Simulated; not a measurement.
# Ni2Ag4O4, a composed functional: a self-consistent calculation at fixed positions

Program: an electronic-structure code (development build), plane waves with its own PAW datasets. The cell is strained, with displaced atoms. It was generated, and needn't be a real material.

## Input

Lengths are in Å, energies in eV and positions fractional. Keys for the starting density, mixing and convergence are left out.

```yaml
crystal:
  lattice:
    - [4.571665, 2.642555, 0.085582]
    - [-1.463147, 2.537348, 0.034331]
    - [1.594203, 1.030222, 8.197349]
  atoms:
    - { symbol: Ni, position: [0.99596, 0.990501, 0.00184] }
    - { symbol: Ni, position: [0.509441, 0.490429, 0.981802] }
    - { symbol: Ag, position: [0.288476, 0.497512, 0.642361] }
    - { symbol: Ag, position: [0.810011, 0.072063, 0.649881] }
    - { symbol: Ag, position: [0.212844, 0.026374, 0.344891] }
    - { symbol: Ag, position: [0.708551, 0.551592, 0.355486] }
    - { symbol: O, position: [0.137712, 0.524096, 0.114757] }
    - { symbol: O, position: [0.618676, 0.00077, 0.139278] }
    - { symbol: O, position: [0.369291, 0.973025, 0.862039] }
    - { symbol: O, position: [0.877683, 0.498774, 0.883847] }
kpoints:
  mp_grid: { grid: [4, 6, 3], shift: [0.5, 0.0, 0.5] }
magnetization:
  spin_polarized: false
scf:
  occupations: { method: gaussian, width: 0.0628 }
  lower_state_search: "off"
hamiltonian:
  pseudopotentials: { kind: paw }
  xc: { exchange: { pbe: 0.29, slater: 0.71 }, correlation: lda }
basis:
  ecutwfc: 420
```

## Result

- Free energy: -43888.0319 eV per cell, -4388.8032 eV per atom (its zero depends on the PAW datasets)
- Energy extrapolated to zero smearing: -43888.0211 eV per cell
- Valence electrons: 136
- k-points at the start of the run: 36
- Spin: not polarised

Electrons near each atom are the smooth valence density's integral over a sphere (radii in Å: Ni 1.38, Ag 1.40, O 0.95). The spheres may overlap, only waves up to 11 Å⁻¹ are summed, and the values aren't ionic charges.

| Atom | Electrons |
|---|---|
| Ni 1 | 18.20 |
| Ni 2 | 17.98 |
| Ag 3 | 17.97 |
| Ag 4 | 17.97 |
| Ag 5 | 17.95 |
| Ag 6 | 17.97 |
| O 7 | 5.56 |
| O 8 | 5.52 |
| O 9 | 5.55 |
| O 10 | 5.59 |

Long-wave Fourier components of the smooth valence density, as the integral over the cell of the density times exp(-iG·r), in electrons:

| h k l | d, Å | Re | Im |
|---|---|---|---|
| 0 0 1 | 8.164 | 7.59 | 1.27 |
| 1 0 0 | 5.125 | 1.41 | -0.07 |
| 1 0 1 | 4.906 | -0.01 | 1.54 |
| 0 0 2 | 4.082 | 12.5 | 2.65 |
| 1 0 -1 | 3.935 | 0.13 | 0.56 |
| 1 0 2 | 3.651 | -0.65 | -3.41 |
| 0 1 0 | 2.928 | -0.81 | -2.39 |
| 1 0 -2 | 2.873 | 2.60 | 6.23 |
| 0 1 1 | 2.777 | 6.39 | -0.34 |
| 0 1 -1 | 2.736 | -4.94 | 5.98 |
| 0 0 3 | 2.721 | 56.7 | 5.43 |
| 1 0 3 | 2.687 | 5.53 | -3.09 |
| 2 0 1 | 2.633 | 17.3 | 0.62 |
| 2 0 0 | 2.563 | -13.1 | 1.45 |

This state isn't known to be the ground state. Spin polarisation was switched off, and a magnetic state may lie much lower.
